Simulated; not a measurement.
# Bi2P6Al2, HSE06: a self-consistent calculation at fixed positions

Program: an electronic-structure code (development build), plane waves with its own PAW datasets. The cell is a known structure type with other elements put in, at an estimated volume. It was generated, and needn't be a real material.

## Input

Lengths are in Å, energies in eV and positions fractional. Keys for the starting density, mixing and convergence are left out.

```yaml
crystal:
  lattice:
    - [3.06455, 5.307951, 0.0]
    - [-3.06455, 5.307951, 0.0]
    - [0.0, -3.538634, 5.090367]
  atoms:
    - { symbol: Bi, position: [0.0, 0.0, 0.0] }
    - { symbol: Bi, position: [0.5, 0.5, 0.5] }
    - { symbol: P, position: [0.4907, 0.4354, 0.8743] }
    - { symbol: P, position: [0.9482, 0.4907, 0.8743] }
    - { symbol: P, position: [0.4354, 0.9482, 0.8743] }
    - { symbol: P, position: [0.4482, 0.9354, 0.3743] }
    - { symbol: P, position: [0.9354, 0.9907, 0.3743] }
    - { symbol: P, position: [0.9907, 0.4482, 0.3743] }
    - { symbol: Al, position: [0.2222, 0.2222, 0.6666] }
    - { symbol: Al, position: [0.7222, 0.7222, 0.1666] }
kpoints:
  mp_grid: { grid: [2, 2, 2], shift: [0, 0, 0] }
magnetization:
  spin_polarized: false
scf:
  occupations: { method: fermi_dirac }
hamiltonian:
  pseudopotentials: { kind: paw }
  xc: hse06
basis:
  ecutwfc: 420
```

## Result

The hybrid ran on the mesh above. Its free energy and density were then corrected to a 4×4×4 mesh, by adding the change that a PBE run showed between the two meshes.

- Free energy: -30403.9175 eV per cell, -3040.3918 eV per atom (its zero depends on the PAW datasets)
- Valence electrons: 66
- k-points at the start of the run: 4
- Spin: not polarised

Electrons near each atom are the smooth valence density's integral over a sphere (radii in Å: Bi 1.40, P 1.39, Al 1.40). The spheres may overlap, only waves up to 11 Å⁻¹ are summed, and the values aren't ionic charges.

| Atom | Electrons |
|---|---|
| Bi 1 | 12.94 |
| Bi 2 | 12.94 |
| P 3 | 4.78 |
| P 4 | 4.78 |
| P 5 | 4.78 |
| P 6 | 4.78 |
| P 7 | 4.78 |
| P 8 | 4.78 |
| Al 9 | 3.70 |
| Al 10 | 3.70 |

Long-wave Fourier components of the smooth valence density, as its integral over the cell times exp(-iG·r), in electrons:

| h k l | d, Å | Re | Im |
|---|---|---|---|
| 1 1 0 | 4.358 | 13.7 | -4.72 |
| 0 1 -1 | 4.358 | 13.7 | 4.72 |
| 1 0 -1 | 4.358 | 13.7 | 4.72 |
| 0 1 1 | 3.099 | 15.1 | -2.07 |
| 1 0 1 | 3.099 | 15.1 | -2.07 |
| 1 1 -2 | 3.099 | 15.1 | 2.07 |
| 1 2 -1 | 3.064 | 13.6 | 0.00 |
| 1 -1 0 | 3.064 | 13.6 | 0.00 |
| 2 1 -1 | 3.064 | 13.6 | 0.00 |
| 1 2 0 | 2.626 | 1.27 | -1.22 |
| 1 2 -2 | 2.626 | -1.27 | -1.22 |
| 1 -1 1 | 2.626 | 1.27 | -1.22 |
| 1 -1 -1 | 2.626 | -1.27 | -1.22 |
| 2 1 0 | 2.626 | -1.27 | 1.22 |

This state isn't known to be the ground state.
